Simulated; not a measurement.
# LuN, r2SCAN: a self-consistent calculation at fixed positions

Program: an electronic-structure code (development build), plane waves with its own PAW datasets. The cell is strained, with displaced atoms. It was generated, and needn't be a real material.

## Input

Lengths are in Å, energies in eV and positions fractional. Keys for the starting density, mixing and convergence are left out.

```yaml
crystal:
  lattice:
    - [0.020579, 2.302099, 2.21492]
    - [2.395004, -0.031556, 2.267056]
    - [2.39029, 2.349521, -0.026843]
  atoms:
    - { symbol: Lu, position: [0.047992, 0.977532, 0.02295] }
    - { symbol: "N", position: [0.528655, 0.411998, 0.473718] }
kpoints:
  mp_grid: { grid: [7, 7, 7], shift: [0.0, 0.5, 0.0] }
magnetization:
  spin_polarized: false
scf:
  occupations: { method: fermi_dirac, width: 0.1344 }
  lower_state_search: "off"
hamiltonian:
  pseudopotentials: { kind: paw }
  xc: r2scan
basis:
  ecutwfc: 500
```

## Result

- Free energy: -15132.2419 eV per cell, -7566.1209 eV per atom (its zero depends on the PAW datasets)
- Energy extrapolated to zero smearing: -15132.2418 eV per cell
- Valence electrons: 30
- k-points at the start of the run: 172
- Spin: not polarised

Electrons near each atom are the smooth valence density's integral over a sphere (radii in Å: Lu 1.40, N 1.02). The spheres may overlap, only waves up to 11 Å⁻¹ are summed, and the values aren't ionic charges.

| Atom | Electrons |
|---|---|
| Lu 1 | 23.43 |
| N 2 | 5.06 |

Long-wave Fourier components of the smooth valence density, as the integral over the cell of the density times exp(-iG·r), in electrons:

| h k l | d, Å | Re | Im |
|---|---|---|---|
| 0 1 0 | 2.719 | 13.3 | 0.57 |
| 0 0 1 | 2.711 | 12.8 | -2.87 |
| 1 1 1 | 2.668 | 12.6 | -6.47 |
| 1 0 0 | 2.637 | 12.1 | -4.16 |
| 0 1 1 | 2.382 | 16.9 | 1.85 |
| 1 0 1 | 2.341 | 15.9 | -6.29 |
| 1 1 0 | 2.253 | 16.3 | -1.26 |
| 1 1 2 | 1.675 | 10.2 | -3.47 |
| 1 -1 0 | 1.664 | 10.1 | -5.21 |
| 0 1 -1 | 1.652 | 10.7 | 3.31 |
| 1 2 1 | 1.646 | 10.3 | -0.40 |
| 1 0 -1 | 1.628 | 10.8 | -1.93 |
| 2 1 1 | 1.596 | 8.89 | -4.92 |
| 0 2 1 | 1.433 | 7.61 | 0.28 |

This state isn't known to be the ground state.
